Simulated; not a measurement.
# InFAu3, r2SCAN: a self-consistent calculation at fixed positions

Program: an electronic-structure code (development build), plane waves with its own PAW datasets. The cell is a known structure type with other elements put in, at an estimated volume. It was generated, and needn't be a real material.

## Input

Lengths are in Å, energies in eV and positions fractional. Keys for the starting density, mixing and convergence are left out.

```yaml
crystal:
  lattice:
    - [4.484754, 0.0, 0.0]
    - [0.0, 4.484754, 0.0]
    - [0.0, 0.0, 4.484754]
  atoms:
    - { symbol: In, position: [0.0, 0.0, 0.0] }
    - { symbol: F, position: [0.5, 0.5, 0.5] }
    - { symbol: Au, position: [0.5, 0.5, 0.0] }
    - { symbol: Au, position: [0.0, 0.5, 0.5] }
    - { symbol: Au, position: [0.5, 0.0, 0.5] }
kpoints:
  mp_grid: { grid: [4, 4, 4], shift: [0.5, 0.5, 0.5] }
magnetization:
  spin_polarized: false
scf:
  occupations: { method: cold, width: 0.2027 }
  lower_state_search: "off"
hamiltonian:
  pseudopotentials: { kind: paw }
  xc: r2scan
basis:
  ecutwfc: 500
```

## Result

- Free energy: -45908.0837 eV per cell, -9181.6167 eV per atom (its zero depends on the PAW datasets)
- Energy extrapolated to zero smearing: -45908.0767 eV per cell
- Valence electrons: 77
- k-points at the start of the run: 4
- Spin: not polarised

Electrons near each atom are the smooth valence density's integral over a sphere (radii in Å: In 1.40, F 0.96, Au 1.40). The spheres may overlap, only waves up to 11 Å⁻¹ are summed, and the values aren't ionic charges.

| Atom | Electrons |
|---|---|
| In 1 | 11.31 |
| F 2 | 6.80 |
| Au 3 | 17.78 |
| Au 4 | 17.78 |
| Au 5 | 17.78 |

Long-wave Fourier components of the smooth valence density, as its integral over the cell times exp(-iG·r), in electrons:

| h k l | d, Å | Re | Im |
|---|---|---|---|
| 0 0 1 | 4.485 | -11.4 | 0.00 |
| 0 1 0 | 4.485 | -11.4 | 0.00 |
| 1 0 0 | 4.485 | -11.4 | 0.00 |
| 0 1 1 | 3.171 | 1.04 | 0.00 |
| 0 1 -1 | 3.171 | 1.04 | 0.00 |
| 1 0 1 | 3.171 | 1.04 | 0.00 |
| 1 0 -1 | 3.171 | 1.04 | 0.00 |
| 1 1 0 | 3.171 | 1.04 | 0.00 |
| 1 -1 0 | 3.171 | 1.04 | 0.00 |
| 1 1 1 | 2.589 | 32.0 | 0.00 |
| 1 1 -1 | 2.589 | 32.0 | 0.00 |
| 1 -1 1 | 2.589 | 32.0 | 0.00 |
| 1 -1 -1 | 2.589 | 32.0 | 0.00 |
| 0 0 2 | 2.242 | 35.5 | 0.00 |

This state isn't known to be the ground state.
